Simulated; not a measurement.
# PrPb3, a composed functional: a self-consistent calculation at fixed positions

Program: an electronic-structure code (development build), plane waves with its own PAW datasets. The cell matches entry 1539056 of the Crystallography Open Database, at 1.045 times its volume per atom.

## Input

Lengths are in Å, energies in eV and positions fractional. Keys for the starting density, mixing and convergence are left out.

```yaml
crystal:
  lattice:
    - [4.93915754, 0.0, 0.0]
    - [0.0, 4.93915754, 0.0]
    - [0.0, 0.0, 4.93915754]
  atoms:
    - { symbol: Pr, position: [0.0, 0.0, 0.0], spin: 2.0 }
    - { symbol: Pb, position: [0.0, 0.5, 0.5] }
    - { symbol: Pb, position: [0.5, 0.0, 0.5] }
    - { symbol: Pb, position: [0.5, 0.5, 0.0] }
kpoints:
  mp_grid: { grid: [2, 2, 2], shift: [0, 0, 0] }
magnetization:
  spin_polarized: true
scf:
  occupations: { method: fermi_dirac }
hamiltonian:
  pseudopotentials: { kind: paw }
  xc:
    exchange: pbe
    correlation: pbe
    exx: [{ coeff: 0.358, omega: 0.785 }, { coeff: 0.061 }]
basis:
  ecutwfc: 420
```

## Result

The hybrid ran on the mesh above. Its free energy and density were then corrected to a 4×4×4 mesh, by adding the change that a PBE run showed between the two meshes.

- Free energy: -42671.9281 eV per cell, -10667.9820 eV per atom (its zero depends on the PAW datasets)
- Valence electrons: 55
- Spin: collinear
- Total spin moment of the cell: about 2.5 μB

Electrons near each atom are the smooth valence density's integral over a sphere (radii in Å: Pr 1.40, Pb 1.40). The spheres may overlap, only waves up to 11 Å⁻¹ are summed, and the values aren't ionic charges. The spin moments are the program's own, from other spheres that don't overlap.

| Atom | Electrons | Spin moment, μB |
|---|---|---|
| Pr 1 | 10.31 | 2.16 |
| Pb 2 | 12.03 | 0.15 |
| Pb 3 | 12.03 | 0.15 |
| Pb 4 | 12.03 | 0.15 |

Long-wave Fourier components of the smooth valence density, as its integral over the cell times exp(-iG·r), in electrons:

| h k l | d, Å | Re | Im |
|---|---|---|---|
| 0 0 1 | 4.939 | -1.72 | 0.00 |
| 0 1 0 | 4.939 | -1.72 | 0.00 |
| 1 0 0 | 4.939 | -1.72 | 0.00 |
| 0 1 1 | 3.493 | -2.05 | 0.00 |
| 0 1 -1 | 3.493 | -2.03 | 0.00 |
| 1 0 1 | 3.493 | -2.03 | 0.00 |
| 1 0 -1 | 3.493 | -2.05 | 0.00 |
| 1 1 0 | 3.493 | -2.05 | 0.00 |
| 1 -1 0 | 3.493 | -2.03 | 0.00 |
| 1 1 1 | 2.852 | 26.3 | 0.00 |
| 1 1 -1 | 2.852 | 26.3 | 0.00 |
| 1 -1 1 | 2.852 | 26.3 | 0.00 |
| 1 -1 -1 | 2.852 | 26.3 | 0.00 |
| 0 0 2 | 2.470 | 21.8 | 0.00 |

This state isn't known to be the ground state. An open f shell has many self-consistent states, and a run often ends in a higher one.
